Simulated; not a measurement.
# F6AgSn, a composed functional: a self-consistent calculation at fixed positions

Program: an electronic-structure code (development build), plane waves with its own PAW datasets. The cell is strained, with displaced atoms. It was generated, and needn't be a real material.

## Input

Lengths are in Å, energies in eV and positions fractional. Keys for the starting density, mixing and convergence are left out.

```yaml
crystal:
  lattice:
    - [5.206964, 0.00876, -0.006021]
    - [-2.52274, 4.578648, 0.002415]
    - [0.058538, -2.733528, 4.900758]
  atoms:
    - { symbol: F, position: [0.243699, 0.844777, 0.729168] }
    - { symbol: F, position: [0.748095, 0.139129, 0.267921] }
    - { symbol: F, position: [0.575491, 0.447386, 0.733748] }
    - { symbol: F, position: [0.44047, 0.565235, 0.278693] }
    - { symbol: F, position: [0.866182, 0.133602, 0.742747] }
    - { symbol: F, position: [0.136252, 0.872313, 0.263763] }
    - { symbol: Ag, position: [0.997564, 0.999583, 0.994785] }
    - { symbol: Sn, position: [0.498939, 0.993255, 0.499627] }
kpoints:
  mp_grid: { grid: [4, 5, 4], shift: [0.5, 0.0, 0.0] }
magnetization:
  spin_polarized: false
scf:
  occupations: { method: gaussian, width: 0.0353 }
  lower_state_search: "off"
hamiltonian:
  pseudopotentials: { kind: paw }
  xc: { exchange: rpbe, correlation: lda }
basis:
  ecutwfc: 420
```

## Result

- Free energy: -18658.7651 eV per cell, -2332.3456 eV per atom (its zero depends on the PAW datasets)
- Energy extrapolated to zero smearing: -18658.7615 eV per cell
- Valence electrons: 75
- k-points at the start of the run: 40
- Spin: not polarised

Electrons near each atom are the smooth valence density's integral over a sphere (radii in Å: F 0.96, Ag 1.40, Sn 1.40). The spheres may overlap, only waves up to 11 Å⁻¹ are summed, and the values aren't ionic charges.

| Atom | Electrons |
|---|---|
| F 1 | 6.76 |
| F 2 | 6.76 |
| F 3 | 6.75 |
| F 4 | 6.78 |
| F 5 | 6.76 |
| F 6 | 6.75 |
| Ag 7 | 17.90 |
| Sn 8 | 13.00 |

Long-wave Fourier components of the smooth valence density, as its integral over the cell times exp(-iG·r), in electrons:

| h k l | d, Å | Re | Im |
|---|---|---|---|
| 0 0 1 | 4.901 | 0.90 | 0.56 |
| 1 0 0 | 4.418 | 2.04 | 0.69 |
| 1 -1 0 | 4.311 | 2.81 | 0.68 |
| 0 1 -1 | 4.288 | 1.49 | -0.48 |
| 0 1 0 | 4.002 | 28.4 | 1.12 |
| 1 -1 1 | 3.807 | 27.6 | -0.04 |
| 1 0 -1 | 3.789 | 26.6 | -0.37 |
| 1 0 1 | 2.935 | 19.3 | 1.55 |
| 1 -1 -1 | 2.864 | 16.4 | -0.27 |
| 0 1 -2 | 2.777 | 15.7 | -0.46 |
| 1 1 -1 | 2.651 | 9.35 | -0.20 |
| 1 -2 1 | 2.610 | 2.77 | 0.08 |
| 2 -1 0 | 2.602 | 0.50 | 0.28 |
| 0 1 1 | 2.550 | 7.13 | -1.10 |

This state isn't known to be the ground state.
